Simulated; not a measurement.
# BH3, PBE: a self-consistent calculation at fixed positions

Program: an electronic-structure code (development build), plane waves with its own PAW datasets. The system is an isolated atom, molecule or cluster in a periodic box.

## Input

Lengths are in Å, energies in eV and positions fractional. Keys for the starting density, mixing and convergence are left out.

```yaml
crystal:
  lattice:
    - [13.313877, 0.0, 0.0]
    - [0.0, 13.313877, 0.0]
    - [0.0, 0.0, 13.313877]
  atoms:
    - { symbol: B, position: [0.5, 0.5, 0.5] }
    - { symbol: H, position: [0.574441982, 0.5, 0.530582018] }
    - { symbol: H, position: [0.462779009, 0.564468647, 0.530582018] }
    - { symbol: H, position: [0.462779009, 0.435531353, 0.530582018] }
kpoints:
  mp_grid: { grid: [1, 1, 1], shift: [0.0, 0.0, 0.0] }
magnetization:
  spin_polarized: false
scf:
  occupations: { method: gaussian, width: 0.0121 }
  lower_state_search: "off"
hamiltonian:
  pseudopotentials: { kind: paw }
  xc: pbe
basis:
  ecutwfc: 420
```

## Result

- Free energy: -200.5777 eV per cell, -50.1444 eV per atom (its zero depends on the PAW datasets)
- Energy extrapolated to zero smearing: -200.5777 eV per cell
- Valence electrons: 6
- k-points at the start of the run: 1
- Spin: not polarised

Electrons near each atom are the smooth valence density's integral over a sphere (radii in Å: B 1.15, H 0.66). The spheres may overlap, only waves up to 11 Å⁻¹ are summed, and the values aren't ionic charges.

| Atom | Electrons |
|---|---|
| B 1 | 3.54 |
| H 2 | 0.89 |
| H 3 | 0.89 |
| H 4 | 0.89 |

Long-wave Fourier components of the smooth valence density, as its integral over the cell times exp(-iG·r), in electrons:

| h k l | d, Å | Re | Im |
|---|---|---|---|
| 0 0 1 | 13.314 | -5.80 | 0.65 |
| 0 1 0 | 13.314 | -5.63 | 0.00 |
| 1 0 0 | 13.314 | -5.63 | -0.01 |
| 0 1 1 | 9.414 | 5.45 | -0.61 |
| 0 1 -1 | 9.414 | 5.45 | 0.61 |
| 1 0 1 | 9.414 | 5.45 | -0.60 |
| 1 0 -1 | 9.414 | 5.44 | 0.62 |
| 1 1 0 | 9.414 | 5.29 | -0.02 |
| 1 -1 0 | 9.414 | 5.29 | -0.02 |
| 1 1 1 | 7.687 | -5.11 | 0.59 |
| 1 1 -1 | 7.687 | -5.12 | -0.55 |
| 1 -1 1 | 7.687 | -5.11 | 0.59 |
| 1 -1 -1 | 7.687 | -5.12 | -0.55 |
| 0 0 2 | 6.657 | 5.24 | -1.21 |

This state isn't known to be the ground state.
